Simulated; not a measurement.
# CrF3K, PBE +U: a self-consistent calculation at fixed positions

Program: an electronic-structure code (development build), plane waves with its own PAW datasets. The cell is a known structure type with other elements put in, at an estimated volume. It was generated, and needn't be a real material.

## Input

Lengths are in Å, energies in eV and positions fractional. Keys for the starting density, mixing and convergence are left out.

```yaml
crystal:
  lattice:
    - [4.33219052, 0.0, 0.0]
    - [0.0, 4.33219052, 0.0]
    - [0.0, 0.0, 4.33219052]
  atoms:
    - { symbol: Cr, position: [0.0, 0.0, 0.0], spin: 4.0 }
    - { symbol: F, position: [0.5, 0.0, 0.0] }
    - { symbol: F, position: [0.0, 0.5, 0.0] }
    - { symbol: F, position: [0.0, 0.0, 0.5] }
    - { symbol: K, position: [0.5, 0.5, 0.5] }
kpoints:
  mp_grid: { grid: [4, 4, 4], shift: [0.0, 0.0, 0.0] }
magnetization:
  spin_polarized: true
scf:
  occupations: { method: fermi_dirac }
hamiltonian:
  pseudopotentials: { kind: paw }
  xc: pbe
  hubbard:
    projectors: all-electron-ortho-atomic
    sites: [{ species: Cr, l: d, u_eff: 5.85 }]
basis:
  ecutwfc: 420
```

## Result

- Free energy: -7342.9217 eV per cell, -1468.5843 eV per atom (its zero depends on the PAW datasets)
- Energy extrapolated to zero smearing: -7342.9217 eV per cell
- Valence electrons: 44
- k-points at the start of the run: 36 (the crystal's symmetry wasn't imposed)
- Spin: collinear
- Total spin moment of the cell: about 4.0 μB

Electrons near each atom are the smooth valence density's integral over a sphere (radii in Å: Cr 1.40, F 0.96, K 1.40). The spheres may overlap, only waves up to 11 Å⁻¹ are summed, and the values aren't ionic charges. The spin moments are the program's own, from other spheres that don't overlap.

| Atom | Electrons | Spin moment, μB |
|---|---|---|
| Cr 1 | 12.89 | 3.31 |
| F 2 | 6.70 | -0.01 |
| F 3 | 6.71 | 0.03 |
| F 4 | 6.71 | 0.03 |
| K 5 | 7.79 | 0.00 |

Eigenvalues of the Hubbard occupation matrices (spin up; spin down):

- Cr 1 3d: 0.11 0.98 0.99 0.99 0.99; 0.03 0.03 0.03 0.07 0.08

Long-wave Fourier components of the smooth valence density, as its integral over the cell times exp(-iG·r), in electrons:

| h k l | d, Å | Re | Im |
|---|---|---|---|
| 0 0 1 | 4.332 | 10.9 | 0.00 |
| 0 1 0 | 4.332 | 10.9 | 0.00 |
| 1 0 0 | 4.332 | 11.0 | 0.00 |
| 0 1 1 | 3.063 | 8.88 | 0.00 |
| 0 1 -1 | 3.063 | 8.88 | 0.00 |
| 1 0 1 | 3.063 | 8.98 | 0.00 |
| 1 0 -1 | 3.063 | 8.98 | 0.00 |
| 1 1 0 | 3.063 | 8.98 | 0.00 |
| 1 -1 0 | 3.063 | 8.98 | 0.00 |
| 1 1 1 | 2.501 | -10.7 | 0.00 |
| 1 1 -1 | 2.501 | -10.7 | 0.00 |
| 1 -1 1 | 2.501 | -10.7 | 0.00 |
| 1 -1 -1 | 2.501 | -10.7 | 0.00 |
| 0 0 2 | 2.166 | 23.6 | 0.00 |

This state isn't known to be the ground state.
